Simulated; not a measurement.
# CrF6K2Na, PBE +U: a self-consistent calculation at fixed positions

Program: an electronic-structure code (development build), plane waves with its own PAW datasets. The cell is strained, with displaced atoms. It was generated, and needn't be a real material.

## Input

Lengths are in Å, energies in eV and positions fractional. Keys for the starting density, mixing and convergence are left out.

```yaml
crystal:
  lattice:
    - [0.004818, 4.35201, 4.254052]
    - [4.086223, 0.097634, 4.161236]
    - [4.137439, 4.310409, 0.046419]
  atoms:
    - { symbol: Cr, position: [0.98359, 0.993192, 0.006155] }
    - { symbol: F, position: [0.779429, 0.214426, 0.252387] }
    - { symbol: F, position: [0.218369, 0.806314, 0.236439] }
    - { symbol: F, position: [0.244903, 0.775933, 0.747106] }
    - { symbol: F, position: [0.789123, 0.223379, 0.761376] }
    - { symbol: F, position: [0.220158, 0.231364, 0.78745] }
    - { symbol: F, position: [0.767677, 0.763095, 0.249136] }
    - { symbol: K, position: [0.25631, 0.257144, 0.251786] }
    - { symbol: K, position: [0.730893, 0.765452, 0.751162] }
    - { symbol: Na, position: [0.462109, 0.508834, 0.519593] }
kpoints:
  mp_grid: { grid: [4, 4, 4], shift: [0.0, 0.0, 0.5] }
magnetization:
  spin_polarized: true
scf:
  occupations: { method: fermi_dirac, width: 0.0517 }
hamiltonian:
  pseudopotentials: { kind: paw }
  xc: pbe
  hubbard:
    projectors: all-electron-ortho-atomic
    sites: [{ species: Cr, l: d, u_eff: 3.59 }]
    double_counting: amf
basis:
  ecutwfc: 420
```

## Result

- Free energy: -12802.5208 eV per cell, -1280.2521 eV per atom (its zero depends on the PAW datasets)
- Energy extrapolated to zero smearing: -12802.5208 eV per cell
- Valence electrons: 83
- k-points at the start of the run: 32
- Spin: collinear
- Total spin moment of the cell: about 1.0 μB

Electrons near each atom are the smooth valence density's integral over a sphere (radii in Å: Cr 1.40, F 0.96, K 1.40, Na 1.40). The spheres may overlap, only waves up to 11 Å⁻¹ are summed, and the values aren't ionic charges. The spin moments are the program's own, from other spheres that don't overlap.

| Atom | Electrons | Spin moment, μB |
|---|---|---|
| Cr 1 | 14.08 | 0.73 |
| F 2 | 6.72 | 0.01 |
| F 3 | 6.71 | 0.03 |
| F 4 | 6.73 | 0.01 |
| F 5 | 6.73 | 0.05 |
| F 6 | 6.72 | 0.00 |
| F 7 | 6.74 | 0.00 |
| K 8 | 7.81 | 0.00 |
| K 9 | 7.81 | 0.00 |
| Na 10 | 8.56 | 0.00 |

Eigenvalues of the Hubbard occupation matrices (spin up; spin down):

- Cr 1 3d: 0.10 0.22 0.23 0.98 0.98; 0.10 0.11 0.23 0.24 0.99

Long-wave Fourier components of the smooth valence density, as its integral over the cell times exp(-iG·r), in electrons:

| h k l | d, Å | Re | Im |
|---|---|---|---|
| 1 1 1 | 4.893 | 7.50 | 0.47 |
| 1 0 0 | 4.887 | 9.00 | -0.85 |
| 0 0 1 | 4.826 | 6.05 | 0.33 |
| 0 1 0 | 4.746 | 11.1 | 0.67 |
| 1 0 1 | 4.280 | 18.5 | -0.55 |
| 1 1 0 | 4.183 | 18.1 | 0.59 |
| 0 1 1 | 4.109 | 17.8 | -2.94 |
| 2 1 1 | 3.042 | 15.3 | 4.25 |
| 1 1 2 | 2.985 | 14.8 | -0.59 |
| 1 0 -1 | 2.948 | 14.6 | 3.04 |
| 1 -1 0 | 2.944 | 16.1 | 4.24 |
| 0 1 -1 | 2.943 | 15.4 | 0.50 |
| 1 2 1 | 2.914 | 14.6 | -1.26 |
| 2 1 2 | 2.597 | -1.48 | 0.65 |

This state isn't known to be the ground state.
